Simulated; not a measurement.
# S4Cs2Fe2, PBE: a self-consistent calculation at fixed positions

Program: an electronic-structure code (development build), plane waves with its own PAW datasets. The cell is a slab in vacuum. It was generated, and needn't be a real material.

## Input

Lengths are in Å, energies in eV and positions fractional. Keys for the starting density, mixing and convergence are left out.

```yaml
crystal:
  lattice:
    - [11.858604, 0.0, 0.0]
    - [-0.160222, 5.429581, 0.0]
    - [0.0, 0.0, 18.88337885]
  atoms:
    - { symbol: S, position: [0.871791, 0.117379, 0.54112857] }
    - { symbol: S, position: [0.377605, 0.659371, 0.54986869] }
    - { symbol: Cs, position: [0.222708, 0.133037, 0.45509161] }
    - { symbol: Cs, position: [0.536449, 0.089892, 0.46061616] }
    - { symbol: Fe, position: [0.884625, 0.358627, 0.45136033] }
    - { symbol: Fe, position: [0.873979, 0.873557, 0.45425522] }
    - { symbol: S, position: [0.032299, 0.615215, 0.45013131] }
    - { symbol: S, position: [0.732336, 0.597267, 0.45515228] }
kpoints:
  mp_grid: { grid: [2, 4, 1], shift: [0.0, 0.5, 0.0] }
magnetization:
  spin_polarized: false
scf:
  occupations: { method: fermi_dirac }
  lower_state_search: "off"
hamiltonian:
  pseudopotentials: { kind: paw }
  xc: pbe
efield:
  axis: 3
  dipole_correction: true
basis:
  ecutwfc: 420
```

## Result

- Free energy: -23911.5680 eV per cell, -2988.9460 eV per atom (its zero depends on the PAW datasets)
- Energy extrapolated to zero smearing: -23911.3159 eV per cell
- Valence electrons: 74
- k-points at the start of the run: 4
- Spin: not polarised

Electrons near each atom are the smooth valence density's integral over a sphere (radii in Å: S 1.32, Cs 1.40, Fe 1.40). The spheres may overlap, only waves up to 11 Å⁻¹ are summed, and the values aren't ionic charges.

| Atom | Electrons |
|---|---|
| S 1 | 5.34 |
| S 2 | 4.99 |
| Cs 3 | 6.67 |
| Cs 4 | 6.68 |
| Fe 5 | 15.83 |
| Fe 6 | 15.77 |
| S 7 | 5.25 |
| S 8 | 5.29 |

Long-wave Fourier components of the smooth valence density, as its integral over the cell times exp(-iG·r), in electrons:

| h k l | d, Å | Re | Im |
|---|---|---|---|
| 0 0 1 | 18.883 | -69.6 | -13.7 |
| 1 0 0 | 11.853 | 20.9 | 19.9 |
| 1 0 1 | 10.039 | -13.7 | -25.9 |
| 1 0 -1 | 10.039 | -25.7 | -11.9 |
| 0 0 2 | 9.442 | 57.6 | 25.1 |
| 1 0 2 | 7.385 | 5.35 | 29.1 |
| 1 0 -2 | 7.385 | 27.6 | 3.40 |
| 0 0 3 | 6.295 | -40.7 | -32.5 |
| 2 0 0 | 5.927 | 0.97 | 30.7 |
| 2 0 1 | 5.655 | 2.45 | -29.4 |
| 2 0 -1 | 5.655 | -4.30 | -28.9 |
| 1 0 3 | 5.559 | 2.94 | -29.0 |
| 1 0 -3 | 5.559 | -26.5 | 4.50 |
| 0 1 0 | 5.430 | 3.52 | -1.74 |

This state isn't known to be the ground state.
